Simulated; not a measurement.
# B4Pd4Ir4, r2SCAN: a self-consistent calculation at fixed positions

Program: an electronic-structure code (development build), plane waves with its own PAW datasets. The cell is strained, with displaced atoms. It was generated, and needn't be a real material.

## Input

Lengths are in Å, energies in eV and positions fractional. Keys for the starting density, mixing and convergence are left out.

```yaml
crystal:
  lattice:
    - [-0.000272, 4.291019, 3.261096]
    - [-0.006924, -4.310835, 3.287347]
    - [5.008724, 0.01375, -3.279727]
  atoms:
    - { symbol: B, position: [0.710833, 0.369335, 0.982404] }
    - { symbol: B, position: [0.344739, 0.734799, 0.031459] }
    - { symbol: B, position: [0.513099, 0.592481, 0.547277] }
    - { symbol: B, position: [0.07904, 0.924362, 0.419134] }
    - { symbol: Pd, position: [0.857042, 0.540506, 0.728664] }
    - { symbol: Pd, position: [0.83205, 0.140816, 0.257788] }
    - { symbol: Pd, position: [0.882146, 0.043202, 0.799957] }
    - { symbol: Pd, position: [0.285733, 0.114177, 0.219725] }
    - { symbol: Ir, position: [0.652333, 0.585835, 0.291474] }
    - { symbol: Ir, position: [0.33773, 0.376996, 0.706725] }
    - { symbol: Ir, position: [0.146637, 0.589736, 0.232847] }
    - { symbol: Ir, position: [0.368919, 0.930886, 0.792725] }
kpoints:
  mp_grid: { grid: [4, 4, 4], shift: [0.5, 0.5, 0.5] }
magnetization:
  spin_polarized: false
scf:
  occupations: { method: gaussian, width: 0.088 }
  lower_state_search: "off"
hamiltonian:
  pseudopotentials: { kind: paw }
  xc: r2scan
basis:
  ecutwfc: 500
```

## Result

- Free energy: -76364.5599 eV per cell, -6363.7133 eV per atom (its zero depends on the PAW datasets)
- Energy extrapolated to zero smearing: -76364.5471 eV per cell
- Valence electrons: 152
- k-points at the start of the run: 32
- Spin: not polarised

Electrons near each atom are the smooth valence density's integral over a sphere (radii in Å: B 1.15, Pd 1.40, Ir 1.40). The spheres may overlap, only waves up to 11 Å⁻¹ are summed, and the values aren't ionic charges.

| Atom | Electrons |
|---|---|
| B 1 | 3.44 |
| B 2 | 3.25 |
| B 3 | 3.81 |
| B 4 | 3.32 |
| Pd 5 | 17.80 |
| Pd 6 | 17.64 |
| Pd 7 | 17.59 |
| Pd 8 | 17.86 |
| Ir 9 | 16.65 |
| Ir 10 | 16.50 |
| Ir 11 | 16.65 |
| Ir 12 | 16.38 |

Long-wave Fourier components of the smooth valence density, as its integral over the cell times exp(-iG·r), in electrons:

| h k l | d, Å | Re | Im |
|---|---|---|---|
| 0 0 1 | 5.005 | 2.98 | -1.66 |
| 0 1 -1 | 4.638 | 16.8 | -3.73 |
| 0 1 0 | 4.627 | -1.25 | -8.40 |
| 1 0 -1 | 4.613 | 5.21 | -2.28 |
| 1 0 0 | 4.610 | 6.45 | -1.36 |
| 1 -1 0 | 4.301 | 3.98 | -3.81 |
| 1 1 -1 | 3.274 | 4.65 | 6.64 |
| 1 -1 1 | 3.264 | -6.57 | 3.03 |
| 1 -1 -1 | 3.260 | -11.5 | 0.84 |
| 0 1 -2 | 2.816 | 4.41 | -4.37 |
| 0 1 1 | 2.809 | 7.19 | -0.20 |
| 1 0 -2 | 2.809 | 4.15 | -2.19 |
| 1 0 1 | 2.807 | -1.26 | -3.72 |
| 1 1 -2 | 2.743 | -2.29 | -9.02 |

This state isn't known to be the ground state.
